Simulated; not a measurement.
# Bi4Au8, r2SCAN: a self-consistent calculation at fixed positions

Program: an electronic-structure code (development build), plane waves with its own PAW datasets. The cell is disordered. It was generated, and needn't be a real material.

## Input

Lengths are in Å, energies in eV and positions fractional. Keys for the starting density, mixing and convergence are left out.

```yaml
crystal:
  lattice:
    - [5.690654, -1.423727, 0.406491]
    - [0.390904, 5.791605, 0.633269]
    - [-0.294099, -0.976984, 7.472095]
  atoms:
    - { symbol: Bi, position: [0.917131, 0.029338, 0.369167] }
    - { symbol: Bi, position: [0.44523, 0.078933, 0.469283] }
    - { symbol: Bi, position: [0.307463, 0.196321, 0.126087] }
    - { symbol: Bi, position: [0.159166, 0.632279, 0.536358] }
    - { symbol: Au, position: [0.652852, 0.553083, 0.488861] }
    - { symbol: Au, position: [0.691941, 0.866329, 0.768878] }
    - { symbol: Au, position: [0.082309, 0.194668, 0.699756] }
    - { symbol: Au, position: [0.848653, 0.184517, 0.027198] }
    - { symbol: Au, position: [0.440609, 0.727775, 0.178468] }
    - { symbol: Au, position: [0.966123, 0.602357, 0.200177] }
    - { symbol: Au, position: [0.545115, 0.305122, 0.796412] }
    - { symbol: Au, position: [0.14971, 0.819036, 0.891007] }
kpoints:
  mp_grid: { grid: [3, 3, 3], shift: [0.0, 0.0, 0.0] }
magnetization:
  spin_polarized: false
scf:
  occupations: { method: cold, width: 0.1983 }
  lower_state_search: "off"
hamiltonian:
  pseudopotentials: { kind: paw }
  xc: r2scan
basis:
  ecutwfc: 500
```

## Result

- Free energy: -154948.2146 eV per cell, -12912.3512 eV per atom (its zero depends on the PAW datasets)
- Energy extrapolated to zero smearing: -154948.2151 eV per cell
- Valence electrons: 212
- k-points at the start of the run: 14
- Spin: not polarised

Electrons near each atom are the smooth valence density's integral over a sphere (radii in Å: Bi 1.40, Au 1.40). The spheres may overlap, only waves up to 11 Å⁻¹ are summed, and the values aren't ionic charges.

| Atom | Electrons |
|---|---|
| Bi 1 | 12.99 |
| Bi 2 | 13.04 |
| Bi 3 | 12.93 |
| Bi 4 | 12.91 |
| Au 5 | 17.96 |
| Au 6 | 17.85 |
| Au 7 | 18.01 |
| Au 8 | 17.96 |
| Au 9 | 17.83 |
| Au 10 | 17.94 |
| Au 11 | 17.90 |
| Au 12 | 17.87 |

Long-wave Fourier components of the smooth valence density, as its integral over the cell times exp(-iG·r), in electrons:

| h k l | d, Å | Re | Im |
|---|---|---|---|
| 0 0 1 | 7.526 | 2.35 | 6.54 |
| 1 0 0 | 5.787 | 4.60 | 3.18 |
| 0 1 0 | 5.756 | 12.0 | 2.22 |
| 1 0 1 | 4.724 | 4.89 | -8.63 |
| 0 1 -1 | 4.602 | -4.25 | -19.3 |
| 0 1 1 | 4.543 | 27.5 | 8.00 |
| 1 -1 0 | 4.471 | 1.70 | -3.86 |
| 1 0 -1 | 4.462 | 13.1 | 0.06 |
| 1 -1 1 | 3.942 | -12.1 | 18.2 |
| 1 1 0 | 3.778 | 10.4 | -3.06 |
| 0 0 2 | 3.763 | -9.74 | -6.00 |
| 1 -1 -1 | 3.752 | -16.2 | -8.65 |
| 1 1 1 | 3.417 | 3.95 | 11.2 |
| 1 1 -1 | 3.337 | 23.3 | -2.04 |

This state isn't known to be the ground state.
